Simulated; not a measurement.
# Ni2Te2, a composed functional: a self-consistent calculation at fixed positions

Program: an electronic-structure code (development build), plane waves with its own PAW datasets. The cell is a known structure type with other elements put in, at an estimated volume. It was generated, and needn't be a real material.

## Input

Lengths are in Å, energies in eV and positions fractional. Keys for the starting density, mixing and convergence are left out.

```yaml
crystal:
  lattice:
    - [1.923824, 3.332157, 0.0]
    - [-1.923824, 3.332157, 0.0]
    - [0.0, 0.0, 5.261089]
  atoms:
    - { symbol: Ni, position: [0.0, 0.0, 0.0] }
    - { symbol: Ni, position: [0.0, 0.0, 0.5] }
    - { symbol: Te, position: [0.33333, 0.33334, 0.25] }
    - { symbol: Te, position: [0.66666, 0.66667, 0.75] }
kpoints:
  mp_grid: { grid: [5, 5, 4], shift: [0.0, 0.0, 0.0] }
magnetization:
  spin_polarized: false
scf:
  occupations: { method: gaussian, width: 0.0277 }
  lower_state_search: "off"
hamiltonian:
  pseudopotentials: { kind: paw }
  xc: { exchange: rpw86, correlation: pbe }
basis:
  ecutwfc: 420
```

## Result

- Free energy: -25796.7068 eV per cell, -6449.1767 eV per atom (its zero depends on the PAW datasets)
- Energy extrapolated to zero smearing: -25796.7061 eV per cell
- Valence electrons: 68
- k-points at the start of the run: 15
- Spin: not polarised

Electrons near each atom are the smooth valence density's integral over a sphere (radii in Å: Ni 1.38, Te 1.40). The spheres may overlap, only waves up to 11 Å⁻¹ are summed, and the values aren't ionic charges.

| Atom | Electrons |
|---|---|
| Ni 1 | 18.00 |
| Ni 2 | 18.00 |
| Te 3 | 14.35 |
| Te 4 | 14.35 |

Long-wave Fourier components of the smooth valence density, as its integral over the cell times exp(-iG·r), in electrons:

| h k l | d, Å | Re | Im |
|---|---|---|---|
| 1 1 0 | 3.332 | 18.4 | 0.00 |
| 0 1 0 | 3.332 | 18.4 | 0.00 |
| 1 0 0 | 3.332 | 18.4 | 0.00 |
| 0 1 1 | 2.815 | -15.3 | 0.00 |
| 0 1 -1 | 2.815 | 15.3 | 0.00 |
| 1 1 1 | 2.815 | 15.3 | 0.00 |
| 1 1 -1 | 2.815 | -15.3 | 0.00 |
| 1 0 1 | 2.815 | -15.3 | 0.00 |
| 1 0 -1 | 2.815 | 15.3 | 0.00 |
| 0 0 2 | 2.631 | 8.96 | 0.00 |
| 1 1 2 | 2.065 | 27.8 | 0.00 |
| 1 1 -2 | 2.065 | 27.8 | 0.00 |
| 0 1 2 | 2.065 | 27.8 | 0.00 |
| 0 1 -2 | 2.065 | 27.8 | 0.00 |

This state isn't known to be the ground state.
